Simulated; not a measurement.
# In10IrOsYb2, PBE: a self-consistent calculation at fixed positions

Program: an electronic-structure code (development build), plane waves with its own PAW datasets. The cell is a crystal's, with a point defect. It was generated, and needn't be a real material.

## Input

Lengths are in Å, energies in eV and positions fractional. Keys for the starting density, mixing and convergence are left out.

```yaml
crystal:
  lattice:
    - [4.532867, 0.011902, -7.372254]
    - [0.030128, 4.590859, 0.011375]
    - [4.531405, 0.048354, 7.371342]
  atoms:
    - { symbol: In, position: [0.264063, 0.49712, 0.254689] }
    - { symbol: In, position: [0.760504, 0.47613, 0.744452] }
    - { symbol: Ir, position: [0.233763, 0.9791, 0.742899] }
    - { symbol: Os, position: [0.722656, 0.98795, 0.250251] }
    - { symbol: In, position: [0.09047, 0.001742, 0.379169] }
    - { symbol: In, position: [0.617137, 0.990378, 0.924837] }
    - { symbol: In, position: [0.348198, 0.521934, 0.662326] }
    - { symbol: In, position: [0.855003, 0.51108, 0.137495] }
    - { symbol: In, position: [0.395453, 0.002555, 0.08189] }
    - { symbol: In, position: [0.893258, 0.021015, 0.586748] }
    - { symbol: In, position: [0.140821, 0.480866, 0.846193] }
    - { symbol: In, position: [0.66408, 0.507862, 0.386624] }
    - { symbol: Yb, position: [0.00235, 0.992704, 0.983368] }
    - { symbol: Yb, position: [0.5004, 0.013826, 0.505191] }
kpoints:
  mp_grid: { grid: [3, 4, 3], shift: [0.5, 0.5, 0.5] }
magnetization:
  spin_polarized: false
scf:
  occupations: { method: fermi_dirac }
  lower_state_search: "off"
hamiltonian:
  pseudopotentials: { kind: paw }
  xc: pbe
basis:
  ecutwfc: 420
```

## Result

- Free energy: -106889.7897 eV per cell, -7634.9850 eV per atom (its zero depends on the PAW datasets)
- Energy extrapolated to zero smearing: -106889.6551 eV per cell
- Valence electrons: 211
- k-points at the start of the run: 18
- Spin: not polarised

Electrons near each atom are the smooth valence density's integral over a sphere (radii in Å: In 1.40, Ir 1.40, Os 1.40, Yb 1.40). The spheres may overlap, only waves up to 11 Å⁻¹ are summed, and the values aren't ionic charges.

| Atom | Electrons |
|---|---|
| In 1 | 11.52 |
| In 2 | 11.61 |
| Ir 3 | 16.13 |
| Os 4 | 15.02 |
| In 5 | 11.54 |
| In 6 | 11.65 |
| In 7 | 11.60 |
| In 8 | 11.53 |
| In 9 | 11.72 |
| In 10 | 11.72 |
| In 11 | 11.66 |
| In 12 | 11.67 |
| Yb 13 | 22.17 |
| Yb 14 | 22.12 |

Long-wave Fourier components of the smooth valence density, as its integral over the cell times exp(-iG·r), in electrons:

| h k l | d, Å | Re | Im |
|---|---|---|---|
| 1 0 0 | 7.722 | 1.72 | 1.03 |
| 0 0 1 | 7.721 | -0.19 | 4.64 |
| 1 0 -1 | 7.372 | 10.0 | -7.27 |
| 0 1 0 | 4.590 | 45.8 | 0.61 |
| 1 0 1 | 4.532 | 45.5 | 2.23 |
| 2 0 -1 | 4.321 | 3.11 | 0.49 |
| 1 0 -2 | 4.320 | -4.55 | 2.98 |
| 0 1 1 | 3.970 | 3.56 | 2.02 |
| 1 1 0 | 3.961 | 0.47 | -0.65 |
| 1 -1 0 | 3.931 | -2.55 | -0.35 |
| 0 1 -1 | 3.922 | 1.00 | 3.44 |
| 1 -1 -1 | 3.905 | -3.29 | 2.95 |
| 1 1 -1 | 3.888 | -10.9 | -6.87 |
| 2 0 0 | 3.861 | -5.71 | -3.44 |

This state isn't known to be the ground state.
